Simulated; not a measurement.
# Ti2Ge2Ca2, PBEsol: a self-consistent calculation at fixed positions

Program: an electronic-structure code (development build), plane waves with its own PAW datasets. The cell is a known structure type with other elements put in, then strained and with its atoms displaced. It was generated, and needn't be a real material.

## Input

Lengths are in Å, energies in eV and positions fractional. Keys for the starting density, mixing and convergence are left out.

```yaml
crystal:
  lattice:
    - [4.147515, 0.132839, 0.010438]
    - [0.132839, 4.042783, 0.004942]
    - [0.01968, 0.009319, 7.660329]
  atoms:
    - { symbol: Ti, position: [0.719922, 0.245076, 0.999027], spin: 1, spin_axis: [0.44836, 0.01537, 0.89372] }
    - { symbol: Ti, position: [0.284224, 0.745125, 0.022724], spin: 1, spin_axis: [0.4456, 0.01325, -0.89514] }
    - { symbol: Ge, position: [0.275254, 0.310585, 0.265496] }
    - { symbol: Ge, position: [0.720776, 0.683709, 0.73258] }
    - { symbol: Ca, position: [0.229413, 0.267615, 0.655272] }
    - { symbol: Ca, position: [0.768835, 0.754553, 0.334381] }
kpoints:
  mp_grid: { grid: [4, 5, 3], shift: [0.5, 0.5, 0.0] }
magnetization:
  noncollinear: true
  spin_orbit: false
scf:
  occupations: { method: fermi_dirac }
hamiltonian:
  pseudopotentials: { kind: paw }
  xc: pbesol
basis:
  ecutwfc: 420
```

## Result

- Free energy: -17044.2174 eV per cell, -2840.7029 eV per atom (its zero depends on the PAW datasets)
- Energy extrapolated to zero smearing: -17044.1216 eV per cell
- Valence electrons: 72
- k-points at the start of the run: 30
- Spin: spinor wavefunctions
- Total spin moment of the cell: about (1.4, 0.1, 0.1) μB

Electrons near each atom are the smooth valence density's integral over a sphere (radii in Å: Ti 1.40, Ge 1.40, Ca 1.40). The spheres may overlap, only waves up to 11 Å⁻¹ are summed, and the values aren't ionic charges. The spin moments are the program's own, under a smooth weight round each atom that overlaps its neighbours', so an atom can show some of a neighbour's spin and they needn't add up to the total.

| Atom | Electrons | Spin moment (x, y, z), μB |
|---|---|---|
| Ti 1 | 10.82 | 0.49, 0.02, 0.03 |
| Ti 2 | 10.84 | 0.47, 0.01, 0.02 |
| Ge 3 | 13.15 | 0.01, 0.00, 0.00 |
| Ge 4 | 13.05 | 0.00, 0.00, 0.00 |
| Ca 5 | 8.60 | 0.01, 0.00, 0.00 |
| Ca 6 | 8.62 | 0.01, 0.00, 0.00 |

Long-wave Fourier components of the smooth valence density, as its integral over the cell times exp(-iG·r), in electrons:

| h k l | d, Å | Re | Im |
|---|---|---|---|
| 0 0 1 | 7.660 | 9.63 | -1.82 |
| 1 0 0 | 4.141 | -5.81 | 0.02 |
| 0 1 0 | 4.037 | -9.40 | -0.10 |
| 0 0 2 | 3.830 | -10.6 | -2.99 |
| 1 0 1 | 3.650 | -15.3 | 0.38 |
| 1 0 -1 | 3.635 | 7.52 | 0.34 |
| 0 1 1 | 3.574 | -6.31 | -0.90 |
| 0 1 -1 | 3.568 | 8.58 | 1.21 |
| 1 1 0 | 2.989 | -13.4 | 0.48 |
| 1 0 2 | 2.819 | -7.84 | 0.20 |
| 1 0 -2 | 2.805 | 7.39 | -0.60 |
| 1 -1 0 | 2.801 | 15.2 | 1.26 |
| 1 1 1 | 2.789 | 31.1 | -0.40 |
| 0 1 2 | 2.781 | 3.32 | 0.17 |

This state isn't known to be the ground state.
